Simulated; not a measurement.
# SbS4Co3, r2SCAN: a self-consistent calculation at fixed positions

Program: an electronic-structure code (development build), plane waves with its own PAW datasets. The cell is a known structure type with other elements put in, at an estimated volume. It was generated, and needn't be a real material.

## Input

Lengths are in Å, energies in eV and positions fractional. Keys for the starting density, mixing and convergence are left out.

```yaml
crystal:
  lattice:
    - [0.0, 5.24949316, 0.0]
    - [5.24949316, 0.0, 0.0]
    - [2.62474658, 2.62474658, -5.24949316]
  atoms:
    - { symbol: Sb, position: [0.0, 0.0, 0.0] }
    - { symbol: S, position: [0.375, 0.375, 0.75] }
    - { symbol: S, position: [0.625, 0.125, 0.25] }
    - { symbol: S, position: [0.875, 0.875, 0.75] }
    - { symbol: S, position: [0.125, 0.625, 0.25] }
    - { symbol: Co, position: [0.75, 0.25, 0.5] }
    - { symbol: Co, position: [0.25, 0.75, 0.5] }
    - { symbol: Co, position: [0.5, 0.5, 0.0] }
kpoints:
  mp_grid: { grid: [4, 4, 4], shift: [0.0, 0.0, 0.0] }
magnetization:
  spin_polarized: false
scf:
  occupations: { method: fermi_dirac }
  lower_state_search: "off"
hamiltonian:
  pseudopotentials: { kind: paw }
  xc: r2scan
basis:
  ecutwfc: 500
```

## Result

- Free energy: -25515.5308 eV per cell, -3189.4414 eV per atom (its zero depends on the PAW datasets)
- Energy extrapolated to zero smearing: -25515.3473 eV per cell
- Valence electrons: 90
- k-points at the start of the run: 13
- Spin: not polarised

Electrons near each atom are the smooth valence density's integral over a sphere (radii in Å: Sb 1.40, S 1.32, Co 1.39). The spheres may overlap, only waves up to 11 Å⁻¹ are summed, and the values aren't ionic charges.

| Atom | Electrons |
|---|---|
| Sb 1 | 13.70 |
| S 2 | 5.60 |
| S 3 | 5.60 |
| S 4 | 5.60 |
| S 5 | 5.60 |
| Co 6 | 16.86 |
| Co 7 | 16.86 |
| Co 8 | 16.86 |

Long-wave Fourier components of the smooth valence density, as its integral over the cell times exp(-iG·r), in electrons:

| h k l | d, Å | Re | Im |
|---|---|---|---|
| 0 0 1 | 5.250 | -3.15 | 0.00 |
| 0 1 0 | 4.695 | -3.32 | 0.00 |
| 0 1 1 | 4.695 | -3.32 | 0.00 |
| 1 0 0 | 4.695 | -3.32 | 0.00 |
| 1 0 1 | 4.695 | -3.32 | 0.00 |
| 1 1 1 | 3.712 | -3.65 | 0.00 |
| 1 -1 0 | 3.712 | -3.65 | 0.00 |
| 1 1 0 | 3.031 | 46.9 | 10.6 |
| 1 1 2 | 3.031 | 46.9 | -10.6 |
| 1 -1 1 | 3.031 | 46.9 | 10.6 |
| 1 -1 -1 | 3.031 | 46.9 | -10.6 |
| 0 1 2 | 2.912 | -3.89 | 0.00 |
| 0 1 -1 | 2.912 | -3.89 | 0.00 |
| 1 0 2 | 2.912 | -3.89 | 0.00 |

This state isn't known to be the ground state.
